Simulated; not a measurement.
# Ho8Sn4, PBE: a self-consistent calculation at fixed positions

Program: an electronic-structure code (development build), plane waves with its own PAW datasets. The cell is disordered. It was generated, and needn't be a real material.

## Input

Lengths are in Å, energies in eV and positions fractional. Keys for the starting density, mixing and convergence are left out.

```yaml
crystal:
  lattice:
    - [6.381635, 0.779768, 0.566321]
    - [-0.55456, 7.40407, 0.086858]
    - [0.235398, -0.638273, 7.501542]
  atoms:
    - { symbol: Ho, position: [0.233548, 0.544861, 0.808757] }
    - { symbol: Ho, position: [0.639506, 0.062118, 0.289535] }
    - { symbol: Ho, position: [0.252598, 0.20195, 0.067058] }
    - { symbol: Ho, position: [0.759643, 0.395895, 0.752836] }
    - { symbol: Ho, position: [0.012849, 0.738834, 0.200131] }
    - { symbol: Ho, position: [0.480441, 0.650146, 0.422317] }
    - { symbol: Ho, position: [0.186114, 0.19113, 0.523082] }
    - { symbol: Ho, position: [0.559151, 0.991926, 0.720664] }
    - { symbol: Sn, position: [0.874346, 0.393612, 0.335415] }
    - { symbol: Sn, position: [0.449445, 0.79619, 0.048574] }
    - { symbol: Sn, position: [0.926744, 0.730579, 0.599796] }
    - { symbol: Sn, position: [0.95987, 0.961156, 0.889231] }
kpoints:
  mp_grid: { grid: [3, 3, 3], shift: [0.5, 0.5, 0.5] }
magnetization:
  spin_polarized: false
scf:
  occupations: { method: fermi_dirac }
  lower_state_search: "off"
hamiltonian:
  pseudopotentials: { kind: paw }
  xc: pbe
basis:
  ecutwfc: 420
```

## Result

- Free energy: -114634.5410 eV per cell, -9552.8784 eV per atom (its zero depends on the PAW datasets)
- Energy extrapolated to zero smearing: -114631.8975 eV per cell
- Valence electrons: 224
- k-points at the start of the run: 14
- Spin: not polarised

Electrons near each atom are the smooth valence density's integral over a sphere (radii in Å: Ho 1.40, Sn 1.40). The spheres may overlap, only waves up to 11 Å⁻¹ are summed, and the values aren't ionic charges.

| Atom | Electrons |
|---|---|
| Ho 1 | 19.06 |
| Ho 2 | 19.03 |
| Ho 3 | 18.98 |
| Ho 4 | 18.96 |
| Ho 5 | 19.05 |
| Ho 6 | 18.95 |
| Ho 7 | 18.98 |
| Ho 8 | 19.07 |
| Sn 9 | 12.42 |
| Sn 10 | 12.42 |
| Sn 11 | 12.46 |
| Sn 12 | 12.39 |

Long-wave Fourier components of the smooth valence density, as its integral over the cell times exp(-iG·r), in electrons:

| h k l | d, Å | Re | Im |
|---|---|---|---|
| 0 0 1 | 7.464 | -8.44 | 5.86 |
| 0 1 0 | 7.393 | 7.74 | 5.68 |
| 1 0 0 | 6.406 | 0.55 | -5.10 |
| 0 1 -1 | 5.479 | 4.71 | 14.5 |
| 1 0 1 | 5.155 | 5.49 | -19.0 |
| 0 1 1 | 5.052 | 17.4 | -6.60 |
| 1 1 0 | 4.982 | -23.3 | 4.69 |
| 1 -1 0 | 4.712 | -11.9 | 8.65 |
| 1 0 -1 | 4.612 | 6.35 | -17.3 |
| 1 -1 1 | 4.250 | -5.69 | -6.79 |
| 1 1 1 | 4.208 | 3.23 | 19.6 |
| 1 1 -1 | 4.083 | 7.19 | 11.4 |
| 1 -1 -1 | 3.763 | 3.43 | -0.65 |
| 0 0 2 | 3.732 | -25.7 | 3.75 |

This state isn't known to be the ground state.
